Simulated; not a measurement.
# CdTe, PBE0: a self-consistent calculation at fixed positions

Program: an electronic-structure code (development build), plane waves with its own PAW datasets. The cell matches entry 1010539 of the Crystallography Open Database, at 1.009 times its volume per atom.

## Input

Lengths are in Å, energies in eV and positions fractional. Keys for the starting density, mixing and convergence are left out.

```yaml
crystal:
  lattice:
    - [0.0, 3.214147, 3.214147]
    - [3.214147, 0.0, 3.214147]
    - [3.214147, 3.214147, 0.0]
  atoms:
    - { symbol: Cd, position: [0.0, 0.0, 0.0] }
    - { symbol: Te, position: [0.25, 0.25, 0.25] }
kpoints:
  mp_grid: { grid: [3, 3, 3], shift: [0, 0, 0] }
magnetization:
  spin_polarized: false
scf:
  occupations: { method: cold, width: 0.1322 }
hamiltonian:
  pseudopotentials: { kind: paw }
  xc: pbe0
basis:
  ecutwfc: 420
```

## Result

The hybrid ran on the mesh above. Its free energy and density were then corrected to a 5×5×5 mesh, by adding the change that a PBE run showed between the two meshes.

- Free energy: -15242.1231 eV per cell, -7621.0615 eV per atom (its zero depends on the PAW datasets)
- Valence electrons: 36
- k-points at the start of the run: 4
- Spin: not polarised

Electrons near each atom are the smooth valence density's integral over a sphere (radii in Å: Cd 1.40, Te 1.40). The spheres may overlap, only waves up to 11 Å⁻¹ are summed, and the values aren't ionic charges.

| Atom | Electrons |
|---|---|
| Cd 1 | 18.75 |
| Te 2 | 14.22 |

Long-wave Fourier components of the smooth valence density, as its integral over the cell times exp(-iG·r), in electrons:

| h k l | d, Å | Re | Im |
|---|---|---|---|
| 0 0 1 | 3.711 | 15.2 | -11.1 |
| 0 1 0 | 3.711 | 15.2 | -11.1 |
| 1 0 0 | 3.711 | 15.2 | -11.1 |
| 1 1 1 | 3.711 | 15.2 | 11.1 |
| 0 1 1 | 3.214 | 4.09 | 0.00 |
| 1 0 1 | 3.214 | 4.09 | 0.00 |
| 1 1 0 | 3.214 | 4.09 | 0.00 |
| 0 1 -1 | 2.273 | 17.7 | 0.00 |
| 1 0 -1 | 2.273 | 17.7 | 0.00 |
| 1 1 2 | 2.273 | 17.7 | 0.00 |
| 1 -1 0 | 2.273 | 17.7 | 0.00 |
| 1 2 1 | 2.273 | 17.7 | 0.00 |
| 2 1 1 | 2.273 | 17.7 | 0.00 |
| 0 1 2 | 1.938 | 8.88 | 5.68 |

This state isn't known to be the ground state.
